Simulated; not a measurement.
# RuNaO2, r2SCAN: a self-consistent calculation at fixed positions

Program: an electronic-structure code (development build), plane waves with its own PAW datasets. The cell is strained, with displaced atoms. It was generated, and needn't be a real material.

## Input

Lengths are in Å, energies in eV and positions fractional. Keys for the starting density, mixing and convergence are left out.

```yaml
crystal:
  lattice:
    - [1.575568, 2.616747, -0.044073]
    - [-1.434106, 2.535074, -0.049181]
    - [-0.037849, -1.815334, 5.852892]
  atoms:
    - { symbol: Ru, position: [0.500483, 0.456566, 0.479352] }
    - { symbol: Na, position: [0.063473, 0.890901, 0.956478] }
    - { symbol: O, position: [0.223936, 0.244227, 0.722671] }
    - { symbol: O, position: [0.749807, 0.704112, 0.293578] }
kpoints:
  mp_grid: { grid: [7, 7, 3], shift: [0.0, 0.0, 0.0] }
magnetization:
  spin_polarized: false
scf:
  occupations: { method: fermi_dirac, width: 0.0834 }
  lower_state_search: "off"
hamiltonian:
  pseudopotentials: { kind: paw }
  xc: r2scan
basis:
  ecutwfc: 500
```

## Result

- Free energy: -8515.6283 eV per cell, -2128.9071 eV per atom (its zero depends on the PAW datasets)
- Energy extrapolated to zero smearing: -8515.5940 eV per cell
- Valence electrons: 37
- k-points at the start of the run: 74
- Spin: not polarised

Electrons near each atom are the smooth valence density's integral over a sphere (radii in Å: Ru 1.40, Na 1.40, O 0.95). The spheres may overlap, only waves up to 11 Å⁻¹ are summed, and the values aren't ionic charges.

| Atom | Electrons |
|---|---|
| Ru 1 | 15.28 |
| Na 2 | 8.69 |
| O 3 | 5.68 |
| O 4 | 5.73 |

Long-wave Fourier components of the smooth valence density, as the integral over the cell of the density times exp(-iG·r), in electrons:

| h k l | d, Å | Re | Im |
|---|---|---|---|
| 0 0 1 | 5.819 | -8.28 | 0.61 |
| 0 0 2 | 2.909 | 6.60 | 6.64 |
| 1 0 0 | 2.624 | -1.92 | -2.42 |
| 1 1 -1 | 2.557 | 0.15 | -0.43 |
| 1 0 -1 | 2.554 | 5.14 | -6.02 |
| 0 1 0 | 2.502 | -3.89 | 1.56 |
| 0 1 -1 | 2.449 | 6.22 | 2.02 |
| 1 1 0 | 2.444 | 5.91 | 1.94 |
| 1 0 1 | 2.257 | 19.3 | 0.38 |
| 1 1 -2 | 2.251 | 18.4 | 0.67 |
| 0 1 1 | 2.173 | 16.0 | 7.97 |
| 1 0 -2 | 2.130 | -0.76 | -2.41 |
| 0 1 -2 | 2.073 | 2.50 | 1.57 |
| 1 1 1 | 2.037 | 0.05 | 0.71 |

This state isn't known to be the ground state.
